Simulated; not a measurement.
# H8Na2Ga2, r2SCAN: a self-consistent calculation at fixed positions

Program: an electronic-structure code (development build), plane waves with its own PAW datasets. The cell is strained, with displaced atoms. It was generated, and needn't be a real material.

## Input

Lengths are in Å, energies in eV and positions fractional. Keys for the starting density, mixing and convergence are left out.

```yaml
crystal:
  lattice:
    - [3.595532, 3.338248, -0.106206]
    - [3.558381, -3.297838, -0.105133]
    - [0.211991, 0.001171, -7.020401]
  atoms:
    - { symbol: H, position: [0.178923, 0.200725, 0.747038] }
    - { symbol: H, position: [0.827077, 0.803473, 0.2547] }
    - { symbol: H, position: [0.197888, 0.182162, 0.244092] }
    - { symbol: H, position: [0.797167, 0.82581, 0.749558] }
    - { symbol: H, position: [0.688923, 0.302476, 0.5684] }
    - { symbol: H, position: [0.296546, 0.699335, 0.07393] }
    - { symbol: H, position: [0.315838, 0.689529, 0.434701] }
    - { symbol: H, position: [0.687469, 0.309872, 0.929612] }
    - { symbol: Na, position: [0.349848, 0.650289, 0.74917] }
    - { symbol: Na, position: [0.648332, 0.350214, 0.249816] }
    - { symbol: Ga, position: [0.8407, 0.164043, 0.753316] }
    - { symbol: Ga, position: [0.15446, 0.837286, 0.252867] }
kpoints:
  mp_grid: { grid: [4, 4, 3], shift: [0.5, 0.0, 0.5] }
magnetization:
  spin_polarized: false
scf:
  occupations: { method: gaussian, width: 0.0313 }
  lower_state_search: "off"
hamiltonian:
  pseudopotentials: { kind: paw }
  xc: r2scan
basis:
  ecutwfc: 500
```

## Result

- Free energy: -10687.0369 eV per cell, -890.5864 eV per atom (its zero depends on the PAW datasets)
- Energy extrapolated to zero smearing: -10687.0369 eV per cell
- Valence electrons: 52
- k-points at the start of the run: 24
- Spin: not polarised

Electrons near each atom are the smooth valence density's integral over a sphere (radii in Å: H 0.66, Na 1.40, Ga 1.40). The spheres may overlap, only waves up to 11 Å⁻¹ are summed, and the values aren't ionic charges.

| Atom | Electrons |
|---|---|
| H 1 | 0.65 |
| H 2 | 0.67 |
| H 3 | 0.65 |
| H 4 | 0.66 |
| H 5 | 0.69 |
| H 6 | 0.70 |
| H 7 | 0.68 |
| H 8 | 0.70 |
| Na 9 | 8.18 |
| Na 10 | 8.18 |
| Ga 11 | 12.40 |
| Ga 12 | 12.43 |

Long-wave Fourier components of the smooth valence density, as the integral over the cell of the density times exp(-iG·r), in electrons:

| h k l | d, Å | Re | Im |
|---|---|---|---|
| 0 0 1 | 7.011 | -0.05 | 0.00 |
| 1 0 0 | 4.889 | 3.15 | 0.10 |
| 0 1 0 | 4.835 | 2.51 | -0.06 |
| 1 0 1 | 4.089 | -6.93 | 0.03 |
| 0 1 1 | 4.058 | 7.45 | -0.45 |
| 1 0 -1 | 3.936 | 6.99 | 0.57 |
| 0 1 -1 | 3.907 | -7.17 | -0.35 |
| 1 1 0 | 3.572 | 34.8 | 0.37 |
| 0 0 2 | 3.506 | -34.7 | 0.57 |
| 1 -1 0 | 3.318 | -11.6 | -0.18 |
| 1 1 1 | 3.262 | 0.81 | -0.05 |
| 1 1 -1 | 3.109 | -0.83 | -0.01 |
| 1 -1 -1 | 2.999 | 28.6 | 0.54 |
| 1 -1 1 | 2.999 | -28.7 | -0.26 |

This state isn't known to be the ground state.
